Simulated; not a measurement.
# GeP3La2Ni4, PBEsol: a self-consistent calculation at fixed positions

Program: an electronic-structure code (development build), plane waves with its own PAW datasets. The cell is a crystal's, with a point defect. It was generated, and needn't be a real material.

## Input

Lengths are in Å, energies in eV and positions fractional. Keys for the starting density, mixing and convergence are left out.

```yaml
crystal:
  lattice:
    - [-1.927083, 5.792845, 4.691651]
    - [3.965874, -0.026783, 0.079898]
    - [1.873516, 1.985908, -4.782526]
  atoms:
    - { symbol: Ge, position: [0.195263, 0.372413, 0.467043] }
    - { symbol: P, position: [0.703333, 0.39325, 0.946132] }
    - { symbol: P, position: [0.297009, 0.640266, 0.039992] }
    - { symbol: P, position: [0.814402, 0.59555, 0.568924] }
    - { symbol: La, position: [0.000373, 0.984924, 0.009046] }
    - { symbol: La, position: [0.507277, 0.036096, 0.481668] }
    - { symbol: Ni, position: [0.367802, 0.256345, 0.849861] }
    - { symbol: Ni, position: [0.876983, 0.248005, 0.373708] }
    - { symbol: Ni, position: [0.125919, 0.784107, 0.643505] }
    - { symbol: Ni, position: [0.638683, 0.748121, 0.13416] }
kpoints:
  mp_grid: { grid: [3, 5, 4], shift: [0.5, 0.0, 0.0] }
magnetization:
  spin_polarized: false
scf:
  occupations: { method: fermi_dirac }
  lower_state_search: "off"
hamiltonian:
  pseudopotentials: { kind: paw }
  xc: pbesol
basis:
  ecutwfc: 420
```

## Result

- Free energy: -42024.7572 eV per cell, -4202.4757 eV per atom (its zero depends on the PAW datasets)
- Energy extrapolated to zero smearing: -42024.6758 eV per cell
- Valence electrons: 123
- k-points at the start of the run: 31
- Spin: not polarised

Electrons near each atom are the smooth valence density's integral over a sphere (radii in Å: Ge 1.40, P 1.39, La 1.40, Ni 1.38). The spheres may overlap, only waves up to 11 Å⁻¹ are summed, and the values aren't ionic charges.

| Atom | Electrons |
|---|---|
| Ge 1 | 13.78 |
| P 2 | 4.98 |
| P 3 | 5.02 |
| P 4 | 5.03 |
| La 5 | 8.45 |
| La 6 | 8.38 |
| Ni 7 | 18.26 |
| Ni 8 | 18.16 |
| Ni 9 | 18.33 |
| Ni 10 | 18.01 |

Long-wave Fourier components of the smooth valence density, as its integral over the cell times exp(-iG·r), in electrons:

| h k l | d, Å | Re | Im |
|---|---|---|---|
| 1 0 0 | 7.151 | 5.33 | -7.73 |
| 0 0 1 | 4.995 | -9.34 | 0.18 |
| 1 0 -1 | 4.796 | -51.1 | 8.47 |
| 0 1 0 | 3.716 | 0.22 | -6.98 |
| 1 0 1 | 3.632 | 7.45 | 7.42 |
| 1 -1 -1 | 3.612 | -6.49 | -7.21 |
| 2 0 0 | 3.575 | -7.07 | -5.32 |
| 1 -1 0 | 3.520 | 7.44 | 3.66 |
| 0 1 1 | 3.440 | 3.22 | 12.3 |
| 2 0 -1 | 3.410 | 5.18 | 2.89 |
| 1 1 0 | 3.112 | -5.97 | 2.56 |
| 2 -1 -1 | 3.045 | -12.7 | 6.33 |
| 2 -1 0 | 2.794 | -31.5 | -2.41 |
| 1 1 1 | 2.758 | -31.3 | 1.42 |

This state isn't known to be the ground state.
